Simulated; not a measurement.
# CH4, a composed functional: a self-consistent calculation at fixed positions

Program: an electronic-structure code (development build), plane waves with its own PAW datasets. The system is an isolated atom, molecule or cluster in a periodic box.

## Input

Lengths are in Å, energies in eV and positions fractional. Keys for the starting density, mixing and convergence are left out.

```yaml
crystal:
  lattice:
    - [11.637277, 0.0, 0.0]
    - [0.0, 11.712305, 0.0]
    - [0.0, 0.0, 11.665368]
  atoms:
    - { symbol: C, position: [0.487754134, 0.491381259, 0.488317136] }
    - { symbol: H, position: [0.565828506, 0.497311675, 0.433125978] }
    - { symbol: H, position: [0.434171494, 0.431390214, 0.452336424] }
    - { symbol: H, position: [0.517352481, 0.462321617, 0.566874022] }
    - { symbol: H, position: [0.44997634, 0.568609786, 0.49530343] }
kpoints:
  mp_grid: { grid: [1, 1, 1], shift: [0, 0, 0] }
magnetization:
  spin_polarized: false
scf:
  occupations: { method: fermi_dirac, width: 0.0109 }
hamiltonian:
  pseudopotentials: { kind: paw }
  xc:
    exchange: pbe
    correlation: pbe
    exx: { coeff: 0.1, omega: 0.337 }
basis:
  ecutwfc: 420
```

## Result

- Free energy: -315.4752 eV per cell, -63.0950 eV per atom (its zero depends on the PAW datasets)
- Valence electrons: 8
- k-points at the start of the run: 1
- Spin: not polarised

Electrons near each atom are the smooth valence density's integral over a sphere (radii in Å: C 1.06, H 0.66). The spheres may overlap, only waves up to 11 Å⁻¹ are summed, and the values aren't ionic charges.

| Atom | Electrons |
|---|---|
| C 1 | 4.80 |
| H 2 | 0.84 |
| H 3 | 0.95 |
| H 4 | 0.94 |
| H 5 | 0.98 |

Long-wave Fourier components of the smooth valence density, as its integral over the cell times exp(-iG·r), in electrons:

| h k l | d, Å | Re | Im |
|---|---|---|---|
| 0 1 0 | 11.712 | -7.55 | -0.45 |
| 0 0 1 | 11.665 | -7.53 | -0.60 |
| 1 0 0 | 11.637 | -7.53 | -0.49 |
| 0 1 1 | 8.265 | 7.08 | 0.97 |
| 0 1 -1 | 8.265 | 7.14 | -0.16 |
| 1 1 0 | 8.255 | 7.08 | 0.84 |
| 1 -1 0 | 8.255 | 7.13 | 0.00 |
| 1 0 1 | 8.239 | 7.06 | 1.03 |
| 1 0 -1 | 8.239 | 7.12 | -0.03 |
| 1 1 1 | 6.739 | -6.64 | -1.26 |
| 1 1 -1 | 6.739 | -6.72 | -0.35 |
| 1 -1 1 | 6.739 | -6.73 | -0.60 |
| 1 -1 -1 | 6.739 | -6.71 | 0.49 |
| 0 2 0 | 5.856 | 6.35 | 0.81 |

This state isn't known to be the ground state.
